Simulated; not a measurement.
# Co4Sb4, PBE: a self-consistent calculation at fixed positions

Program: an electronic-structure code (development build), plane waves with its own PAW datasets. The cell is a known structure type with other elements put in, then strained and with its atoms displaced. It was generated, and needn't be a real material.

## Input

Lengths are in Å, energies in eV and positions fractional. Keys for the starting density, mixing and convergence are left out.

```yaml
crystal:
  lattice:
    - [5.689024, -0.014696, -0.001407]
    - [-0.016313, 6.335862, 0.000887]
    - [-0.000929, 0.000528, 3.782977]
  atoms:
    - { symbol: Co, position: [0.033884, 0.196836, 0.233271] }
    - { symbol: Co, position: [0.956935, 0.782925, 0.744307] }
    - { symbol: Co, position: [0.473821, 0.699987, 0.796937] }
    - { symbol: Co, position: [0.531667, 0.280964, 0.218139] }
    - { symbol: Sb, position: [0.196663, 0.621788, 0.256047] }
    - { symbol: Sb, position: [0.858759, 0.463815, 0.834379] }
    - { symbol: Sb, position: [0.336344, 0.083573, 0.714115] }
    - { symbol: Sb, position: [0.702925, 0.916097, 0.221609] }
kpoints:
  mp_grid: { grid: [3, 3, 5], shift: [0.0, 0.0, 0.5] }
magnetization:
  spin_polarized: false
scf:
  occupations: { method: fermi_dirac }
  lower_state_search: "off"
hamiltonian:
  pseudopotentials: { kind: paw }
  xc: pbe
basis:
  ecutwfc: 420
```

## Result

- Free energy: -46440.3103 eV per cell, -5805.0388 eV per atom (its zero depends on the PAW datasets)
- Energy extrapolated to zero smearing: -46440.2114 eV per cell
- Valence electrons: 128
- k-points at the start of the run: 23
- Spin: not polarised

Electrons near each atom are the smooth valence density's integral over a sphere (radii in Å: Co 1.39, Sb 1.40). The spheres may overlap, only waves up to 11 Å⁻¹ are summed, and the values aren't ionic charges.

| Atom | Electrons |
|---|---|
| Co 1 | 16.65 |
| Co 2 | 17.34 |
| Co 3 | 16.92 |
| Co 4 | 16.72 |
| Sb 5 | 13.39 |
| Sb 6 | 13.59 |
| Sb 7 | 13.31 |
| Sb 8 | 13.38 |

Long-wave Fourier components of the smooth valence density, as the integral over the cell of the density times exp(-iG·r), in electrons:

| h k l | d, Å | Re | Im |
|---|---|---|---|
| 0 1 0 | 6.336 | 0.94 | 6.15 |
| 1 0 0 | 5.689 | 1.52 | 0.55 |
| 1 -1 0 | 4.244 | -0.09 | -2.73 |
| 1 1 0 | 4.222 | -5.15 | 2.96 |
| 0 0 1 | 3.783 | 12.3 | -1.72 |
| 0 1 1 | 3.248 | -38.3 | -4.32 |
| 0 1 -1 | 3.248 | 26.1 | 4.11 |
| 0 2 0 | 3.168 | -26.9 | -10.8 |
| 1 0 -1 | 3.151 | -1.82 | 6.59 |
| 1 0 1 | 3.149 | -2.15 | 6.87 |
| 2 0 0 | 2.845 | 25.4 | 6.38 |
| 1 -1 -1 | 2.825 | -24.0 | 2.37 |
| 1 -1 1 | 2.823 | 20.5 | 4.01 |
| 1 1 -1 | 2.818 | -19.5 | 4.42 |

This state isn't known to be the ground state. Spin polarisation was switched off, and a magnetic state may lie much lower.
